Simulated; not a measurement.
# RbCd4As3, a composed functional: a self-consistent calculation at fixed positions

Program: an electronic-structure code (development build), plane waves with its own PAW datasets. The cell is strained, with displaced atoms. It was generated, and needn't be a real material.

## Input

Lengths are in Å, energies in eV and positions fractional. Keys for the starting density, mixing and convergence are left out.

```yaml
crystal:
  lattice:
    - [4.415603, -0.099032, -0.050122]
    - [-2.293565, 3.895216, -0.006816]
    - [-2.374321, 1.230122, 12.091987]
  atoms:
    - { symbol: Rb, position: [0.503053, 0.511603, 0.504377] }
    - { symbol: Cd, position: [0.080651, 0.949194, 0.258375] }
    - { symbol: Cd, position: [0.936336, 0.100928, 0.745662] }
    - { symbol: Cd, position: [0.218055, 0.715121, 0.876702] }
    - { symbol: Cd, position: [0.648208, 0.248349, 0.092657] }
    - { symbol: As, position: [0.238567, 0.817884, 0.678145] }
    - { symbol: As, position: [0.725667, 0.212861, 0.30723] }
    - { symbol: As, position: [0.020425, 0.015309, 0.007595] }
kpoints:
  mp_grid: { grid: [5, 5, 2], shift: [0.0, 0.5, 0.0] }
magnetization:
  spin_polarized: false
scf:
  occupations: { method: cold, width: 0.2349 }
  lower_state_search: "off"
hamiltonian:
  pseudopotentials: { kind: paw }
  xc: { exchange: { slater: 0.44, pbe: 0.56 }, correlation: lyp }
basis:
  ecutwfc: 420
```

## Result

- Free energy: -50285.6591 eV per cell, -6285.7074 eV per atom (its zero depends on the PAW datasets)
- Energy extrapolated to zero smearing: -50285.6591 eV per cell
- Valence electrons: 134
- k-points at the start of the run: 26
- Spin: not polarised

Electrons near each atom are the smooth valence density's integral over a sphere (radii in Å: Rb 1.40, Cd 1.40, As 1.40). The spheres may overlap, only waves up to 11 Å⁻¹ are summed, and the values aren't ionic charges.

| Atom | Electrons |
|---|---|
| Rb 1 | 7.48 |
| Cd 2 | 18.86 |
| Cd 3 | 18.83 |
| Cd 4 | 18.81 |
| Cd 5 | 18.84 |
| As 6 | 14.20 |
| As 7 | 14.19 |
| As 8 | 14.07 |

Long-wave Fourier components of the smooth valence density, as its integral over the cell times exp(-iG·r), in electrons:

| h k l | d, Å | Re | Im |
|---|---|---|---|
| 0 0 1 | 12.074 | 23.2 | 1.90 |
| 0 0 2 | 6.037 | -26.2 | -1.00 |
| 0 0 3 | 4.025 | 18.6 | -2.32 |
| 1 -1 -1 | 3.885 | 16.5 | -0.52 |
| 0 1 0 | 3.828 | 37.4 | -6.12 |
| 1 -1 0 | 3.806 | -14.3 | -11.5 |
| 0 1 1 | 3.745 | -14.6 | -7.70 |
| 1 0 0 | 3.723 | 26.4 | -5.61 |
| 1 0 -1 | 3.696 | -14.3 | -10.3 |
| 1 -1 -2 | 3.599 | 19.4 | 1.34 |
| 0 1 -1 | 3.559 | 34.2 | -0.75 |
| 1 0 1 | 3.433 | 33.3 | 8.40 |
| 1 -1 1 | 3.419 | -29.3 | -10.3 |
| 1 0 -2 | 3.372 | -32.6 | -5.99 |

This state isn't known to be the ground state.
